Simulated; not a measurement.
# Si3LiGa3Sr2H2, PBE: a self-consistent calculation at fixed positions

Program: an electronic-structure code (development build), plane waves with its own PAW datasets. The cell is a stack of two films. It was generated, and needn't be a real material.

## Input

Lengths are in Å, energies in eV and positions fractional. Keys for the starting density, mixing and convergence are left out.

```yaml
crystal:
  lattice:
    - [4.147004, -0.044417, 0.04397]
    - [2.035036, 3.566518, 0.0508]
    - [0.146456, 0.110827, 13.756618]
  atoms:
    - { symbol: Si, position: [0.923351, 0.251162, 0.035392] }
    - { symbol: Li, position: [0.562885, 0.902573, 0.171121] }
    - { symbol: Ga, position: [0.874445, 0.255908, 0.223747] }
    - { symbol: Sr, position: [0.078059, 0.852117, 0.55315] }
    - { symbol: Sr, position: [0.071636, 0.85076, 0.890086] }
    - { symbol: Ga, position: [0.69705, 0.516814, 0.398701] }
    - { symbol: Ga, position: [0.754359, 0.512939, 0.736428] }
    - { symbol: H, position: [0.728015, 0.529705, 0.513139] }
    - { symbol: H, position: [0.701338, 0.52217, 0.872343] }
    - { symbol: Si, position: [0.367539, 0.20752, 0.359762] }
    - { symbol: Si, position: [0.426503, 0.141792, 0.709449] }
kpoints:
  mp_grid: { grid: [5, 5, 2], shift: [0.0, 0.0, 0.5] }
magnetization:
  spin_polarized: false
scf:
  occupations: { method: gaussian, width: 0.0183 }
  lower_state_search: "off"
hamiltonian:
  pseudopotentials: { kind: paw }
  xc: pbe
basis:
  ecutwfc: 420
```

## Result

- Free energy: -20580.8357 eV per cell, -1870.9851 eV per atom (its zero depends on the PAW datasets)
- Energy extrapolated to zero smearing: -20580.8353 eV per cell
- Valence electrons: 76
- k-points at the start of the run: 25
- Spin: not polarised

Electrons near each atom are the smooth valence density's integral over a sphere (radii in Å: Si 1.40, Li 1.40, Ga 1.40, Sr 1.40, H 0.66). The spheres may overlap, only waves up to 11 Å⁻¹ are summed, and the values aren't ionic charges.

| Atom | Electrons |
|---|---|
| Si 1 | 3.05 |
| Li 2 | 2.80 |
| Ga 3 | 11.98 |
| Sr 4 | 8.10 |
| Sr 5 | 8.25 |
| Ga 6 | 12.49 |
| Ga 7 | 12.32 |
| H 8 | 0.72 |
| H 9 | 0.65 |
| Si 10 | 3.33 |
| Si 11 | 3.45 |

Long-wave Fourier components of the smooth valence density, as its integral over the cell times exp(-iG·r), in electrons:

| h k l | d, Å | Re | Im |
|---|---|---|---|
| 0 0 1 | 13.753 | -9.43 | -0.10 |
| 0 0 2 | 6.877 | -12.5 | 7.26 |
| 0 0 3 | 4.584 | -3.86 | -2.91 |
| 1 0 0 | 3.624 | 10.6 | 22.4 |
| 0 1 0 | 3.588 | -11.8 | -2.12 |
| 1 1 0 | 3.556 | 13.7 | -23.6 |
| 1 0 1 | 3.513 | 9.43 | -4.17 |
| 1 0 -1 | 3.495 | -0.50 | -5.49 |
| 0 1 1 | 3.486 | -4.80 | -4.80 |
| 1 1 1 | 3.466 | -5.84 | 2.30 |
| 0 1 -1 | 3.458 | 21.7 | -1.06 |
| 0 0 4 | 3.438 | 4.52 | 12.5 |
| 1 1 -1 | 3.421 | 5.04 | 8.25 |
| 1 0 2 | 3.220 | -3.17 | -16.6 |

This state isn't known to be the ground state.
